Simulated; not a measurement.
# Ho2Cs2Se6Zn2, PBE: a self-consistent calculation at fixed positions

Program: an electronic-structure code (development build), plane waves with its own PAW datasets. The cell is strained, with displaced atoms. It was generated, and needn't be a real material.

## Input

Lengths are in Å, energies in eV and positions fractional. Keys for the starting density, mixing and convergence are left out.

```yaml
crystal:
  lattice:
    - [4.080882, -0.01626, 0.022034]
    - [2.071591, -7.786079, 0.017146]
    - [-0.058174, 0.008447, -11.019162]
  atoms:
    - { symbol: Ho, position: [0.009851, 0.99125, 0.007918] }
    - { symbol: Ho, position: [0.990063, 0.017977, 0.51706] }
    - { symbol: Cs, position: [0.778722, 0.531589, 0.77514] }
    - { symbol: Cs, position: [0.271677, 0.46686, 0.247175] }
    - { symbol: Se, position: [0.322286, 0.238612, 0.935466] }
    - { symbol: Se, position: [0.637704, 0.752154, 0.451503] }
    - { symbol: Se, position: [0.578212, 0.784274, 0.054045] }
    - { symbol: Se, position: [0.353015, 0.264387, 0.581723] }
    - { symbol: Se, position: [0.013793, 0.841711, 0.75353] }
    - { symbol: Se, position: [0.892142, 0.109011, 0.236154] }
    - { symbol: Zn, position: [0.477123, 0.095656, 0.750177] }
    - { symbol: Zn, position: [0.49483, 0.936245, 0.245032] }
kpoints:
  mp_grid: { grid: [5, 3, 2], shift: [0.5, 0.0, 0.5] }
magnetization:
  spin_polarized: false
scf:
  occupations: { method: fermi_dirac }
  lower_state_search: "off"
hamiltonian:
  pseudopotentials: { kind: paw }
  xc: pbe
basis:
  ecutwfc: 420
```

## Result

- Free energy: -73441.9072 eV per cell, -6120.1589 eV per atom (its zero depends on the PAW datasets)
- Energy extrapolated to zero smearing: -73441.1899 eV per cell
- Valence electrons: 180
- k-points at the start of the run: 15
- Spin: not polarised

Electrons near each atom are the smooth valence density's integral over a sphere (radii in Å: Ho 1.40, Cs 1.40, Se 1.40, Zn 1.40). The spheres may overlap, only waves up to 11 Å⁻¹ are summed, and the values aren't ionic charges.

| Atom | Electrons |
|---|---|
| Ho 1 | 19.07 |
| Ho 2 | 18.84 |
| Cs 3 | 6.75 |
| Cs 4 | 6.69 |
| Se 5 | 15.10 |
| Se 6 | 14.93 |
| Se 7 | 15.21 |
| Se 8 | 15.12 |
| Se 9 | 15.05 |
| Se 10 | 15.19 |
| Zn 11 | 11.39 |
| Zn 12 | 11.34 |

Long-wave Fourier components of the smooth valence density, as its integral over the cell times exp(-iG·r), in electrons:

| h k l | d, Å | Re | Im |
|---|---|---|---|
| 0 0 1 | 11.019 | 4.15 | 5.10 |
| 0 1 0 | 7.778 | 66.4 | -0.23 |
| 0 1 -1 | 6.359 | -3.16 | 6.20 |
| 0 1 1 | 6.350 | 14.0 | -2.97 |
| 0 0 2 | 5.509 | 13.8 | -8.97 |
| 0 1 -2 | 4.499 | 14.1 | 11.7 |
| 0 1 2 | 4.493 | 6.96 | -5.54 |
| 1 1 0 | 3.955 | -6.32 | 5.01 |
| 1 0 0 | 3.939 | 2.65 | -0.72 |
| 0 2 0 | 3.889 | -2.41 | 1.56 |
| 1 1 -1 | 3.735 | 20.7 | 4.32 |
| 1 0 -1 | 3.721 | -15.4 | -11.0 |
| 1 1 1 | 3.710 | -21.1 | -12.6 |
| 1 0 1 | 3.698 | 15.1 | -0.53 |

This state isn't known to be the ground state.
